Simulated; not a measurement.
# SO4Zn, Hartree-Fock: a self-consistent calculation at fixed positions

Program: an electronic-structure code (development build), plane waves with its own PAW datasets. The cell is strained, with displaced atoms. It was generated, and needn't be a real material.

## Input

Lengths are in Å, energies in eV and positions fractional. Keys for the starting density, mixing and convergence are left out.

```yaml
crystal:
  lattice:
    - [-0.105843, 3.717976, 3.638025]
    - [3.45824, -0.111979, 3.644161]
    - [3.338373, 3.604245, 0.007888]
  atoms:
    - { symbol: S, position: [0.003029, 0.986424, 0.010326] }
    - { symbol: O, position: [0.899598, 0.850137, 0.89143] }
    - { symbol: O, position: [0.853593, 0.877453, 0.367492] }
    - { symbol: O, position: [0.388238, 0.864495, 0.892363] }
    - { symbol: O, position: [0.890988, 0.371213, 0.870495] }
    - { symbol: Zn, position: [0.73614, 0.766964, 0.749154] }
kpoints:
  mp_grid: { grid: [3, 3, 3], shift: [0, 0, 0] }
magnetization:
  spin_polarized: false
scf:
  occupations: { method: fermi_dirac }
hamiltonian:
  pseudopotentials: { kind: paw }
  xc: hf
basis:
  ecutwfc: 420
```

## Result

The hybrid ran on the mesh above. Its free energy and density were then corrected to a 4×4×5 mesh, by adding the change that a PBE run showed between the two meshes.

- Free energy: -6396.5140 eV per cell, -1066.0857 eV per atom (its zero depends on the PAW datasets)
- Valence electrons: 42
- k-points at the start of the run: 14
- Spin: not polarised

Electrons near each atom are the smooth valence density's integral over a sphere (radii in Å: S 1.32, O 0.95, Zn 1.40). The spheres may overlap, only waves up to 11 Å⁻¹ are summed, and the values aren't ionic charges.

| Atom | Electrons |
|---|---|
| S 1 | 8.83 |
| O 2 | 6.26 |
| O 3 | 6.32 |
| O 4 | 6.18 |
| O 5 | 5.97 |
| Zn 6 | 16.23 |

Long-wave Fourier components of the smooth valence density, as its integral over the cell times exp(-iG·r), in electrons:

| h k l | d, Å | Re | Im |
|---|---|---|---|
| 0 1 0 | 4.245 | 11.1 | 18.0 |
| 1 0 0 | 4.234 | 10.0 | 16.8 |
| 1 1 1 | 4.070 | 10.8 | -16.6 |
| 0 0 1 | 4.057 | 11.4 | 15.9 |
| 1 0 1 | 3.711 | -4.71 | -1.09 |
| 1 1 0 | 3.637 | -7.46 | 0.33 |
| 0 1 1 | 3.446 | -5.94 | 0.96 |
| 1 -1 0 | 2.609 | 9.02 | 1.88 |
| 2 1 1 | 2.599 | 9.18 | 3.13 |
| 0 1 -1 | 2.597 | 8.98 | 1.40 |
| 1 2 1 | 2.507 | 8.87 | -0.57 |
| 1 0 -1 | 2.497 | 8.82 | -0.46 |
| 1 1 2 | 2.450 | 8.79 | -1.16 |
| 1 -1 1 | 2.260 | -4.94 | 1.01 |

This state isn't known to be the ground state.
